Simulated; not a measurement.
# NdF3Rb, r2SCAN +U with spin-orbit coupling: a self-consistent calculation at fixed positions

Program: an electronic-structure code (development build), plane waves with its own PAW datasets. The cell is a known structure type with other elements put in, at an estimated volume. It was generated, and needn't be a real material.

## Input

Lengths are in Å, energies in eV and positions fractional. Keys for the starting density, mixing and convergence are left out.

```yaml
crystal:
  lattice:
    - [5.06409383, 0.0, 0.0]
    - [0.0, 5.06409383, 0.0]
    - [0.0, 0.0, 5.06409383]
  atoms:
    - { symbol: Nd, position: [0.0, 0.0, 0.0] }
    - { symbol: F, position: [0.5, 0.0, 0.0] }
    - { symbol: F, position: [0.0, 0.5, 0.0] }
    - { symbol: F, position: [0.0, 0.0, 0.5] }
    - { symbol: Rb, position: [0.5, 0.5, 0.5] }
kpoints:
  mp_grid: { grid: [4, 4, 4], shift: [0.5, 0.5, 0.5] }
magnetization:
  noncollinear: true
  spin_orbit: true
scf:
  occupations: { method: fermi_dirac }
hamiltonian:
  pseudopotentials: { kind: paw_fr }
  xc: r2scan
  hubbard:
    projectors: all-electron-ortho-atomic
    sites: [{ species: Nd, l: f, u_eff: 5.97 }]
    double_counting: amf
basis:
  ecutwfc: 500
```

## Result

- Free energy: -13044.8035 eV per cell, -2608.9607 eV per atom (its zero depends on the PAW datasets)
- Energy extrapolated to zero smearing: -13044.8016 eV per cell
- Valence electrons: 44
- k-points at the start of the run: 32 (the crystal's symmetry wasn't imposed)
- Spin: spinor wavefunctions, with every site's spin moment under 0.01 μB

Electrons near each atom are the smooth valence density's integral over a sphere (radii in Å: Nd 1.40, F 0.96, Rb 1.40). The spheres may overlap, only waves up to 11 Å⁻¹ are summed, and the values aren't ionic charges.

| Atom | Electrons |
|---|---|
| Nd 1 | 11.63 |
| F 2 | 6.70 |
| F 3 | 6.70 |
| F 4 | 6.70 |
| Rb 5 | 7.42 |

Eigenvalues of the Hubbard occupation matrices (spin and orbital together):

- Nd 1 4f: 0.00 0.00 0.00 0.00 0.00 0.00 0.01 0.01 0.01 0.01 0.99 0.99 1.00 1.00

Long-wave Fourier components of the smooth valence density, as its integral over the cell times exp(-iG·r), in electrons:

| h k l | d, Å | Re | Im |
|---|---|---|---|
| 0 0 1 | 5.064 | 10.5 | 0.00 |
| 0 1 0 | 5.064 | 10.5 | 0.00 |
| 1 0 0 | 5.064 | 10.5 | 0.00 |
| 0 1 1 | 3.581 | 7.16 | 0.00 |
| 0 1 -1 | 3.581 | 7.16 | 0.00 |
| 1 0 1 | 3.581 | 7.16 | 0.00 |
| 1 0 -1 | 3.581 | 7.16 | 0.00 |
| 1 1 0 | 3.581 | 7.16 | 0.00 |
| 1 -1 0 | 3.581 | 7.16 | 0.00 |
| 1 1 1 | 2.924 | -13.9 | 0.00 |
| 1 1 -1 | 2.924 | -13.8 | 0.00 |
| 1 -1 1 | 2.924 | -13.9 | 0.00 |
| 1 -1 -1 | 2.924 | -13.9 | 0.00 |
| 0 0 2 | 2.532 | 23.7 | 0.00 |

A later search on this cell and these settings reached a state 431 meV per atom lower, so the state above isn't the ground state. An open f shell has many self-consistent states, and a run often ends in a higher one.
